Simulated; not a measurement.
# Tm2Ru4Ge4, r2SCAN: a self-consistent calculation at fixed positions

Program: an electronic-structure code (development build), plane waves with its own PAW datasets. The cell is a slab in vacuum. It was generated, and needn't be a real material.

## Input

Lengths are in Å, energies in eV and positions fractional. Keys for the starting density, mixing and convergence are left out.

```yaml
crystal:
  lattice:
    - [4.225966, 0.0, 0.0]
    - [0.006608, 4.238125, 0.0]
    - [0.0, 0.0, 21.304147]
  atoms:
    - { symbol: Tm, position: [0.05629, 0.052402, 0.029431] }
    - { symbol: Tm, position: [0.551806, 0.557189, 0.266181] }
    - { symbol: Ru, position: [0.081874, 0.534771, 0.145555] }
    - { symbol: Ru, position: [0.539784, 0.067633, 0.377842] }
    - { symbol: Ru, position: [0.542169, 0.041031, 0.14465] }
    - { symbol: Ru, position: [0.07235, 0.541603, 0.37406] }
    - { symbol: Ge, position: [0.550834, 0.528853, 0.08846] }
    - { symbol: Ge, position: [0.029164, 0.066084, 0.318314] }
    - { symbol: Ge, position: [0.042123, 0.045664, 0.206398] }
    - { symbol: Ge, position: [0.531785, 0.534903, 0.43311] }
kpoints:
  mp_grid: { grid: [4, 4, 1], shift: [0.5, 0.0, 0.0] }
magnetization:
  spin_polarized: false
scf:
  occupations: { method: fermi_dirac }
  lower_state_search: standard
hamiltonian:
  pseudopotentials: { kind: paw }
  xc: r2scan
basis:
  ecutwfc: 500
```

## Result

- Free energy: -66620.8730 eV per cell, -6662.0873 eV per atom (its zero depends on the PAW datasets)
- Energy extrapolated to zero smearing: -66620.4687 eV per cell
- Valence electrons: 166
- k-points at the start of the run: 8
- Spin: not polarised

Electrons near each atom are the smooth valence density's integral over a sphere (radii in Å: Tm 1.40, Ru 1.40, Ge 1.40). The spheres may overlap, only waves up to 11 Å⁻¹ are summed, and the values aren't ionic charges.

| Atom | Electrons |
|---|---|
| Tm 1 | 20.78 |
| Tm 2 | 20.82 |
| Ru 3 | 15.34 |
| Ru 4 | 15.34 |
| Ru 5 | 15.36 |
| Ru 6 | 15.35 |
| Ge 7 | 13.46 |
| Ge 8 | 13.59 |
| Ge 9 | 13.46 |
| Ge 10 | 13.29 |

Long-wave Fourier components of the smooth valence density, as its integral over the cell times exp(-iG·r), in electrons:

| h k l | d, Å | Re | Im |
|---|---|---|---|
| 0 0 1 | 21.304 | 14.0 | -113 |
| 0 0 2 | 10.652 | -13.7 | -1.55 |
| 0 0 3 | 7.101 | 15.4 | -36.3 |
| 0 0 4 | 5.326 | -22.8 | -6.54 |
| 0 0 5 | 4.261 | 12.8 | 0.30 |
| 0 1 0 | 4.238 | -1.69 | -5.13 |
| 1 0 0 | 4.226 | -2.07 | -4.89 |
| 0 1 1 | 4.157 | 16.6 | 0.40 |
| 0 1 -1 | 4.157 | 19.6 | -10.0 |
| 1 0 1 | 4.145 | 16.5 | -0.90 |
| 1 0 -1 | 4.145 | 19.0 | -10.8 |
| 0 1 2 | 3.938 | 5.00 | -9.99 |
| 0 1 -2 | 3.938 | 5.53 | 2.69 |
| 1 0 2 | 3.928 | 1.58 | -8.96 |

This state isn't known to be the ground state.
